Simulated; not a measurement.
# Yb2N4H8, PBE: a self-consistent calculation at fixed positions

Program: an electronic-structure code (development build), plane waves with its own PAW datasets. The cell is a slab in vacuum. It was generated, and needn't be a real material.

## Input

Lengths are in Å, energies in eV and positions fractional. Keys for the starting density, mixing and convergence are left out.

```yaml
crystal:
  lattice:
    - [5.211701, 0.0, 0.0]
    - [2.443225, 5.617197, 0.0]
    - [0.0, 0.0, 16.319155]
  atoms:
    - { symbol: Yb, position: [0.086952, 0.783009, 0.190888] }
    - { symbol: Yb, position: [0.368098, 0.194429, 0.270256] }
    - { symbol: "N", position: [0.863662, 0.199943, 0.26454] }
    - { symbol: "N", position: [0.022656, 0.946475, 0.042773] }
    - { symbol: "N", position: [0.587061, 0.772167, 0.194091] }
    - { symbol: "N", position: [0.289852, 0.373279, 0.118409] }
    - { symbol: H, position: [0.702495, 0.58142, 0.034393] }
    - { symbol: H, position: [0.128315, 0.046438, 0.062254] }
    - { symbol: H, position: [0.795027, 0.340953, 0.24141] }
    - { symbol: H, position: [0.797627, 0.061549, 0.061985] }
    - { symbol: H, position: [0.657729, 0.625122, 0.223934] }
    - { symbol: H, position: [0.18953, 0.27477, 0.100234] }
    - { symbol: H, position: [0.624512, 0.731401, 0.131317] }
    - { symbol: H, position: [0.514908, 0.271292, 0.100199] }
kpoints:
  mp_grid: { grid: [4, 3, 1], shift: [0.0, 0.5, 0.0] }
magnetization:
  spin_polarized: false
scf:
  occupations: { method: fermi_dirac }
  lower_state_search: "off"
hamiltonian:
  pseudopotentials: { kind: paw }
  xc: pbe
basis:
  ecutwfc: 420
```

## Result

- Free energy: -29251.5874 eV per cell, -2089.3991 eV per atom (its zero depends on the PAW datasets)
- Energy extrapolated to zero smearing: -29251.3444 eV per cell
- Valence electrons: 76
- k-points at the start of the run: 7
- Spin: not polarised

Electrons near each atom are the smooth valence density's integral over a sphere (radii in Å: Yb 1.40, N 1.02, H 0.66). The spheres may overlap, only waves up to 11 Å⁻¹ are summed, and the values aren't ionic charges.

| Atom | Electrons |
|---|---|
| Yb 1 | 21.89 |
| Yb 2 | 21.89 |
| N 3 | 5.03 |
| N 4 | 4.95 |
| N 5 | 5.26 |
| N 6 | 5.08 |
| H 7 | 0.45 |
| H 8 | 0.97 |
| H 9 | 1.28 |
| H 10 | 0.78 |
| H 11 | 1.09 |
| H 12 | 1.02 |
| H 13 | 0.89 |
| H 14 | 0.79 |

Long-wave Fourier components of the smooth valence density, as its integral over the cell times exp(-iG·r), in electrons:

| h k l | d, Å | Re | Im |
|---|---|---|---|
| 0 0 1 | 16.319 | 20.7 | -64.2 |
| 0 0 2 | 8.160 | -41.1 | -23.7 |
| 0 1 0 | 5.617 | 14.1 | -1.95 |
| 0 0 3 | 5.440 | -13.6 | 25.9 |
| 0 1 1 | 5.311 | -0.35 | -1.08 |
| 0 1 -1 | 5.311 | 5.87 | 21.4 |
| 1 0 0 | 4.779 | 5.55 | -22.0 |
| 1 1 0 | 4.675 | -1.16 | 19.3 |
| 0 1 2 | 4.627 | 11.3 | 5.04 |
| 0 1 -2 | 4.627 | -25.4 | 5.80 |
| 1 0 1 | 4.587 | -10.5 | -6.17 |
| 1 0 -1 | 4.587 | 29.1 | -2.65 |
| 1 1 1 | 4.494 | 25.1 | 10.3 |
| 1 1 -1 | 4.494 | -8.92 | 1.70 |

This state isn't known to be the ground state.
